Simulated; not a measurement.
# Mn2C2O6, r2SCAN +U: a self-consistent calculation at fixed positions

Program: an electronic-structure code (development build), plane waves with its own PAW datasets. The cell is a known structure type with other elements put in, at an estimated volume. It was generated, and needn't be a real material.

## Input

Lengths are in Å, energies in eV and positions fractional. Keys for the starting density, mixing and convergence are left out.

```yaml
crystal:
  lattice:
    - [2.258562, 3.911943, 0.0]
    - [-2.258562, 3.911943, 0.0]
    - [0.0, -2.607959, 4.987409]
  atoms:
    - { symbol: Mn, position: [0.0, 0.0, 0.0], spin: 4.5 }
    - { symbol: Mn, position: [0.5, 0.5, 0.5], spin: -4.5 }
    - { symbol: C, position: [0.25, 0.25, 0.75] }
    - { symbol: C, position: [0.75, 0.75, 0.25] }
    - { symbol: O, position: [0.5114, 0.9886, 0.75] }
    - { symbol: O, position: [0.25, 0.5114, 0.75] }
    - { symbol: O, position: [0.9886, 0.25, 0.75] }
    - { symbol: O, position: [0.4886, 0.0114, 0.25] }
    - { symbol: O, position: [0.75, 0.4886, 0.25] }
    - { symbol: O, position: [0.0114, 0.75, 0.25] }
kpoints:
  mp_grid: { grid: [5, 5, 4], shift: [0.0, 0.0, 0.5] }
magnetization:
  spin_polarized: true
scf:
  occupations: { method: fermi_dirac }
hamiltonian:
  pseudopotentials: { kind: paw }
  xc: r2scan
  hubbard:
    projectors: all-electron-ortho-atomic
    sites:
      - { species: Mn, l: d, u_eff: 1.66 }
      - { species: O, l: p, u_eff: 0.0 }
    v: [{ species: [Mn, O], l: [d, p], v: 0.5, r_cut: 2.522 }]
basis:
  ecutwfc: 500
```

## Result

- Free energy: -11721.1240 eV per cell, -1172.1124 eV per atom (its zero depends on the PAW datasets)
- Energy extrapolated to zero smearing: -11721.1240 eV per cell
- Valence electrons: 74
- k-points at the start of the run: 50
- Spin: collinear
- Total spin moment of the cell: about 0.0 μB

Electrons near each atom are the smooth valence density's integral over a sphere (radii in Å: Mn 1.40, C 1.06, O 0.95). The spheres may overlap, only waves up to 11 Å⁻¹ are summed, and the values aren't ionic charges. The spin moments are the program's own, from other spheres that don't overlap.

| Atom | Electrons | Spin moment, μB |
|---|---|---|
| Mn 1 | 14.38 | 4.17 |
| Mn 2 | 14.38 | -4.17 |
| C 3 | 7.43 | 0.00 |
| C 4 | 7.43 | 0.00 |
| O 5 | 6.25 | 0.00 |
| O 6 | 6.25 | 0.00 |
| O 7 | 6.25 | 0.00 |
| O 8 | 6.25 | 0.00 |
| O 9 | 6.25 | 0.00 |
| O 10 | 6.25 | 0.00 |

Long-wave Fourier components of the smooth valence density, as its integral over the cell times exp(-iG·r), in electrons:

| h k l | d, Å | Re | Im |
|---|---|---|---|
| 1 0 -1 | 3.467 | 9.36 | 0.00 |
| 0 1 -1 | 3.467 | 9.36 | 0.00 |
| 1 1 0 | 3.467 | 9.36 | 0.00 |
| 1 0 1 | 2.704 | 30.2 | 0.00 |
| 1 1 -2 | 2.704 | 30.2 | 0.00 |
| 0 1 1 | 2.704 | 30.2 | 0.00 |
| 0 0 2 | 2.494 | -8.66 | 0.00 |
| 2 1 -1 | 2.259 | 11.6 | 0.00 |
| 1 -1 0 | 2.259 | 11.6 | 0.00 |
| 1 2 -1 | 2.259 | 11.6 | 0.00 |
| 2 1 -2 | 2.057 | -13.8 | 0.00 |
| 1 -1 1 | 2.057 | -13.8 | 0.00 |
| 1 -1 -1 | 2.057 | 13.8 | 0.00 |
| 2 1 0 | 2.057 | 13.8 | 0.00 |

This state isn't known to be the ground state.
